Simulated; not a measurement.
# Te8Hf6, PBE: a self-consistent calculation at fixed positions

Program: an electronic-structure code (development build), plane waves with its own PAW datasets. The cell is a known structure type with other elements put in, then strained and with its atoms displaced. It was generated, and needn't be a real material.

## Input

Lengths are in Å, energies in eV and positions fractional. Keys for the starting density, mixing and convergence are left out.

```yaml
crystal:
  lattice:
    - [-4.682237, 4.719141, 4.709264]
    - [4.66234, -4.750002, 4.720229]
    - [4.629152, 4.696917, -4.740126]
  atoms:
    - { symbol: Te, position: [0.134715, 0.196228, 0.178937] }
    - { symbol: Te, position: [0.87933, 0.506642, 0.058049] }
    - { symbol: Te, position: [0.452349, 0.947303, 0.288976] }
    - { symbol: Te, position: [0.165929, 0.859077, 0.563662] }
    - { symbol: Te, position: [0.30787, 0.45406, 0.969233] }
    - { symbol: Te, position: [0.734052, 0.716269, 0.663785] }
    - { symbol: Te, position: [0.945142, 0.274121, 0.454781] }
    - { symbol: Te, position: [0.508207, 0.981854, 0.816736] }
    - { symbol: Hf, position: [0.295326, 0.622292, 0.365925] }
    - { symbol: Hf, position: [0.395929, 0.304189, 0.677109] }
    - { symbol: Hf, position: [0.778504, 0.855956, 0.158802] }
    - { symbol: Hf, position: [0.091356, 0.677349, 0.800097] }
    - { symbol: Hf, position: [0.608602, 0.370573, 0.258022] }
    - { symbol: Hf, position: [0.852491, 0.09845, 0.718484] }
kpoints:
  mp_grid: { grid: [3, 3, 3], shift: [0.0, 0.5, 0.5] }
magnetization:
  spin_polarized: false
scf:
  occupations: { method: fermi_dirac }
  lower_state_search: "off"
hamiltonian:
  pseudopotentials: { kind: paw }
  xc: pbe
basis:
  ecutwfc: 420
```

## Result

- Free energy: -150165.2637 eV per cell, -10726.0903 eV per atom (its zero depends on the PAW datasets)
- Energy extrapolated to zero smearing: -150164.9971 eV per cell
- Valence electrons: 284
- k-points at the start of the run: 14
- Spin: not polarised

Electrons near each atom are the smooth valence density's integral over a sphere (radii in Å: Te 1.40, Hf 1.40). The spheres may overlap, only waves up to 11 Å⁻¹ are summed, and the values aren't ionic charges.

| Atom | Electrons |
|---|---|
| Te 1 | 14.12 |
| Te 2 | 14.08 |
| Te 3 | 14.09 |
| Te 4 | 14.37 |
| Te 5 | 14.20 |
| Te 6 | 14.19 |
| Te 7 | 14.16 |
| Te 8 | 14.26 |
| Hf 9 | 23.89 |
| Hf 10 | 23.71 |
| Hf 11 | 23.63 |
| Hf 12 | 23.73 |
| Hf 13 | 23.63 |
| Hf 14 | 23.74 |

Long-wave Fourier components of the smooth valence density, as its integral over the cell times exp(-iG·r), in electrons:

| h k l | d, Å | Re | Im |
|---|---|---|---|
| 0 1 -1 | 6.685 | -6.03 | -12.4 |
| 1 -1 0 | 6.651 | -2.04 | 13.8 |
| 1 0 0 | 6.641 | 0.58 | -3.68 |
| 1 0 -1 | 6.632 | -2.88 | -2.79 |
| 0 1 0 | 6.604 | -9.39 | 3.31 |
| 0 0 1 | 6.576 | -10.2 | 3.43 |
| 1 1 -1 | 4.715 | -0.39 | 20.0 |
| 1 -1 1 | 4.708 | 16.5 | -8.80 |
| 1 -1 -1 | 4.646 | 1.11 | 1.70 |
| 1 -2 1 | 3.857 | -12.2 | -43.9 |
| 0 2 -1 | 3.849 | -5.53 | 20.4 |
| 1 1 -2 | 3.846 | -1.20 | -64.7 |
| 2 -1 0 | 3.845 | -11.9 | 42.0 |
| 2 0 -1 | 3.844 | 15.5 | -23.3 |

This state isn't known to be the ground state.
